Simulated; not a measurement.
# As2Mg2Na2, r2SCAN0: a self-consistent calculation at fixed positions

Program: an electronic-structure code (development build), plane waves with its own PAW datasets. The cell is strained, with displaced atoms. It was generated, and needn't be a real material.

## Input

Lengths are in Å, energies in eV and positions fractional. Keys for the starting density, mixing and convergence are left out.

```yaml
crystal:
  lattice:
    - [4.372897, 0.000351, -0.000364]
    - [0.000351, 4.37302, 0.000151]
    - [-0.000588, 0.000244, 7.059394]
  atoms:
    - { symbol: As, position: [0.30442, 0.209608, 0.220862] }
    - { symbol: As, position: [0.783581, 0.728158, 0.773843] }
    - { symbol: Mg, position: [0.712095, 0.253014, 0.983726] }
    - { symbol: Mg, position: [0.249686, 0.80831, 0.020473] }
    - { symbol: Na, position: [0.27957, 0.207873, 0.664839] }
    - { symbol: Na, position: [0.729542, 0.800549, 0.378429] }
kpoints:
  mp_grid: { grid: [3, 3, 2], shift: [0, 0, 0] }
magnetization:
  spin_polarized: false
scf:
  occupations: { method: fermi_dirac, width: 0.0313 }
hamiltonian:
  pseudopotentials: { kind: paw }
  xc: r2scan0
basis:
  ecutwfc: 500
```

## Result

The hybrid ran on the mesh above. Its free energy and density were then corrected to a 4×4×3 mesh, by adding the change that an r2SCAN run showed between the two meshes.

- Free energy: -16560.4162 eV per cell, -2760.0694 eV per atom (its zero depends on the PAW datasets)
- Valence electrons: 68
- k-points at the start of the run: 10
- Spin: not polarised

Electrons near each atom are the smooth valence density's integral over a sphere (radii in Å: As 1.40, Mg 1.40, Na 1.40). The spheres may overlap, only waves up to 11 Å⁻¹ are summed, and the values aren't ionic charges.

| Atom | Electrons |
|---|---|
| As 1 | 14.28 |
| As 2 | 14.18 |
| Mg 3 | 9.10 |
| Mg 4 | 9.16 |
| Na 5 | 8.25 |
| Na 6 | 8.28 |

Long-wave Fourier components of the smooth valence density, as the integral over the cell of the density times exp(-iG·r), in electrons:

| h k l | d, Å | Re | Im |
|---|---|---|---|
| 0 0 1 | 7.059 | 12.6 | 1.22 |
| 0 1 0 | 4.373 | 8.56 | -0.38 |
| 1 0 0 | 4.373 | -5.86 | 0.27 |
| 1 0 -1 | 3.718 | 11.8 | -7.59 |
| 0 1 1 | 3.718 | -9.60 | -7.04 |
| 0 1 -1 | 3.717 | 10.3 | 2.48 |
| 1 0 1 | 3.717 | -13.5 | 3.49 |
| 0 0 2 | 3.530 | -9.58 | -0.25 |
| 1 1 0 | 3.092 | -20.2 | 1.40 |
| 1 -1 0 | 3.092 | 16.7 | -13.8 |
| 1 1 -1 | 2.833 | 16.8 | 0.03 |
| 1 1 1 | 2.833 | 18.7 | -2.65 |
| 1 -1 -1 | 2.832 | -19.5 | -8.58 |
| 1 -1 1 | 2.832 | -15.3 | -4.08 |

This state isn't known to be the ground state.
